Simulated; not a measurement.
# F12Sn2Cu2, PBE +U: a self-consistent calculation at fixed positions

Program: an electronic-structure code (development build), plane waves with its own PAW datasets. The cell matches entry 8103869 of the Crystallography Open Database, at 0.984 times its volume per atom.

## Input

Lengths are in Å, energies in eV and positions fractional. Keys for the starting density, mixing and convergence are left out.

```yaml
crystal:
  lattice:
    - [10.94658035, 0.0, 0.0]
    - [-2.25204556, 4.55067825, 0.0]
    - [-0.23015071, -3.0526796, 4.2460717]
  atoms:
    - { symbol: F, position: [0.374, 0.118, 0.871], spin: 0.0 }
    - { symbol: F, position: [0.874, 0.118, 0.871], spin: 0.0 }
    - { symbol: F, position: [0.126, 0.882, 0.129], spin: 0.0 }
    - { symbol: F, position: [0.626, 0.882, 0.129], spin: 0.0 }
    - { symbol: F, position: [0.3685, 0.876, 0.266], spin: 0.0 }
    - { symbol: F, position: [0.8685, 0.876, 0.266], spin: 0.0 }
    - { symbol: F, position: [0.1315, 0.124, 0.734], spin: 0.0 }
    - { symbol: F, position: [0.6315, 0.124, 0.734], spin: 0.0 }
    - { symbol: Sn, position: [0.25, 0.0, 0.5], spin: 0.0 }
    - { symbol: Sn, position: [0.75, 0.0, 0.5], spin: 0.0 }
    - { symbol: Cu, position: [0.0, 0.0, 0.0], spin: 1.0 }
    - { symbol: Cu, position: [0.5, 0.0, 0.0], spin: -1.0 }
    - { symbol: F, position: [0.125, 0.497, 0.364], spin: 0.0 }
    - { symbol: F, position: [0.625, 0.497, 0.364], spin: 0.0 }
    - { symbol: F, position: [0.375, 0.503, 0.636], spin: 0.0 }
    - { symbol: F, position: [0.875, 0.503, 0.636], spin: 0.0 }
kpoints:
  mp_grid: { grid: [2, 5, 4], shift: [0.0, 0.5, 0.0] }
magnetization:
  spin_polarized: true
scf:
  occupations: { method: fermi_dirac }
hamiltonian:
  pseudopotentials: { kind: paw }
  xc: pbe
  hubbard:
    projectors: all-electron-ortho-atomic
    sites: [{ species: Cu, l: d, u_eff: 2.9 }]
basis:
  ecutwfc: 420
```

## Result

- Free energy: -34997.9853 eV per cell, -2187.3741 eV per atom (its zero depends on the PAW datasets)
- Energy extrapolated to zero smearing: -34997.9852 eV per cell
- Valence electrons: 150
- k-points at the start of the run: 22
- Spin: collinear
- Total spin moment of the cell: about 0.0 μB

Electrons near each atom are the smooth valence density's integral over a sphere (radii in Å: F 0.96, Sn 1.40, Cu 1.40). The spheres may overlap, only waves up to 11 Å⁻¹ are summed, and the values aren't ionic charges. The spin moments are the program's own, from other spheres that don't overlap.

| Atom | Electrons | Spin moment, μB |
|---|---|---|
| F 1 | 6.76 | -0.04 |
| F 2 | 6.76 | 0.04 |
| F 3 | 6.76 | 0.04 |
| F 4 | 6.76 | -0.04 |
| F 5 | 6.76 | 0.00 |
| F 6 | 6.76 | 0.00 |
| F 7 | 6.76 | 0.00 |
| F 8 | 6.76 | 0.00 |
| Sn 9 | 13.11 | 0.00 |
| Sn 10 | 13.11 | 0.00 |
| Cu 11 | 18.78 | 0.79 |
| Cu 12 | 18.78 | -0.79 |
| F 13 | 6.76 | 0.04 |
| F 14 | 6.76 | -0.04 |
| F 15 | 6.76 | -0.04 |
| F 16 | 6.76 | 0.04 |

Long-wave Fourier components of the smooth valence density, as its integral over the cell times exp(-iG·r), in electrons:

| h k l | d, Å | Re | Im |
|---|---|---|---|
| 2 0 0 | 4.604 | 9.71 | 0.00 |
| 0 1 -1 | 4.291 | 10.1 | 0.00 |
| 0 0 1 | 4.246 | 10.6 | 0.00 |
| 2 -1 0 | 4.188 | 11.8 | 0.00 |
| 2 0 -1 | 3.853 | 61.8 | 0.00 |
| 0 1 0 | 3.695 | 60.1 | 0.00 |
| 2 -1 1 | 3.692 | 59.9 | 0.00 |
| 2 1 -1 | 2.778 | 36.1 | 0.00 |
| 4 -1 0 | 2.721 | 31.0 | 0.00 |
| 2 0 1 | 2.693 | 32.0 | 0.00 |
| 0 1 -2 | 2.615 | 18.1 | 0.00 |
| 2 -1 -1 | 2.568 | 10.2 | 0.00 |
| 2 -2 1 | 2.538 | 11.4 | 0.00 |
| 4 0 -1 | 2.400 | 16.5 | 0.00 |

This state isn't known to be the ground state.
